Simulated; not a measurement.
# CaF6PdCl5Ba, r2SCAN: a self-consistent calculation at fixed positions

Program: an electronic-structure code (development build), plane waves with its own PAW datasets. The cell is a stack of two films. It was generated, and needn't be a real material.

## Input

Lengths are in Å, energies in eV and positions fractional. Keys for the starting density, mixing and convergence are left out.

```yaml
crystal:
  lattice:
    - [5.074606, -0.062011, 0.031917]
    - [0.072858, -5.885657, -0.023357]
    - [0.060153, 0.037466, 9.573273]
  atoms:
    - { symbol: Ca, position: [0.236503, 0.438211, 0.124297] }
    - { symbol: F, position: [0.89267, 0.668722, 0.067298] }
    - { symbol: F, position: [0.88238, 0.938856, 0.299552] }
    - { symbol: F, position: [0.418299, 0.778438, 0.161555] }
    - { symbol: F, position: [0.568532, 0.22778, 0.195417] }
    - { symbol: F, position: [0.093108, 0.388648, 0.334787] }
    - { symbol: F, position: [0.070884, 0.119048, 0.074788] }
    - { symbol: Pd, position: [0.717178, 0.974391, 0.121498] }
    - { symbol: Cl, position: [0.27792, 0.027364, 0.682718] }
    - { symbol: Cl, position: [0.294224, 0.551008, 0.879507] }
    - { symbol: Ba, position: [0.275822, 0.560479, 0.497027] }
    - { symbol: Cl, position: [0.816191, 0.273718, 0.778837] }
    - { symbol: Cl, position: [0.823975, 0.800165, 0.781108] }
    - { symbol: Cl, position: [0.79932, 0.033153, 0.484404] }
kpoints:
  mp_grid: { grid: [4, 3, 2], shift: [0.5, 0.5, 0.5] }
magnetization:
  spin_polarized: false
scf:
  occupations: { method: fermi_dirac }
  lower_state_search: "off"
hamiltonian:
  pseudopotentials: { kind: paw }
  xc: r2scan
basis:
  ecutwfc: 500
```

## Result

- Free energy: -25052.4620 eV per cell, -1789.4616 eV per atom (its zero depends on the PAW datasets)
- Energy extrapolated to zero smearing: -25052.3222 eV per cell
- Valence electrons: 115
- k-points at the start of the run: 12
- Spin: not polarised

Electrons near each atom are the smooth valence density's integral over a sphere (radii in Å: Ca 1.40, F 0.96, Pd 1.40, Cl 1.28, Ba 1.40). The spheres may overlap, only waves up to 11 Å⁻¹ are summed, and the values aren't ionic charges.

| Atom | Electrons |
|---|---|
| Ca 1 | 8.76 |
| F 2 | 6.70 |
| F 3 | 6.69 |
| F 4 | 6.72 |
| F 5 | 6.82 |
| F 6 | 6.81 |
| F 7 | 6.71 |
| Pd 8 | 17.76 |
| Cl 9 | 6.05 |
| Cl 10 | 6.11 |
| Ba 11 | 7.44 |
| Cl 12 | 5.93 |
| Cl 13 | 5.92 |
| Cl 14 | 6.11 |

Long-wave Fourier components of the smooth valence density, as its integral over the cell times exp(-iG·r), in electrons:

| h k l | d, Å | Re | Im |
|---|---|---|---|
| 0 0 1 | 9.572 | 21.1 | -26.3 |
| 0 1 0 | 5.884 | 12.9 | 0.85 |
| 1 0 0 | 5.073 | 10.0 | 6.25 |
| 0 1 -1 | 5.031 | 5.44 | 11.4 |
| 0 1 1 | 4.995 | 0.98 | -3.36 |
| 0 0 2 | 4.786 | -9.15 | -26.2 |
| 1 0 1 | 4.506 | 3.72 | 7.27 |
| 1 0 -1 | 4.459 | -6.57 | 6.63 |
| 1 1 0 | 3.890 | -4.63 | 28.2 |
| 1 -1 0 | 3.796 | 4.16 | 32.6 |
| 0 1 -2 | 3.728 | -8.19 | 22.0 |
| 0 1 2 | 3.698 | -3.81 | -12.2 |
| 1 1 1 | 3.609 | 10.2 | 11.1 |
| 1 1 -1 | 3.598 | -23.2 | -2.34 |

This state isn't known to be the ground state.
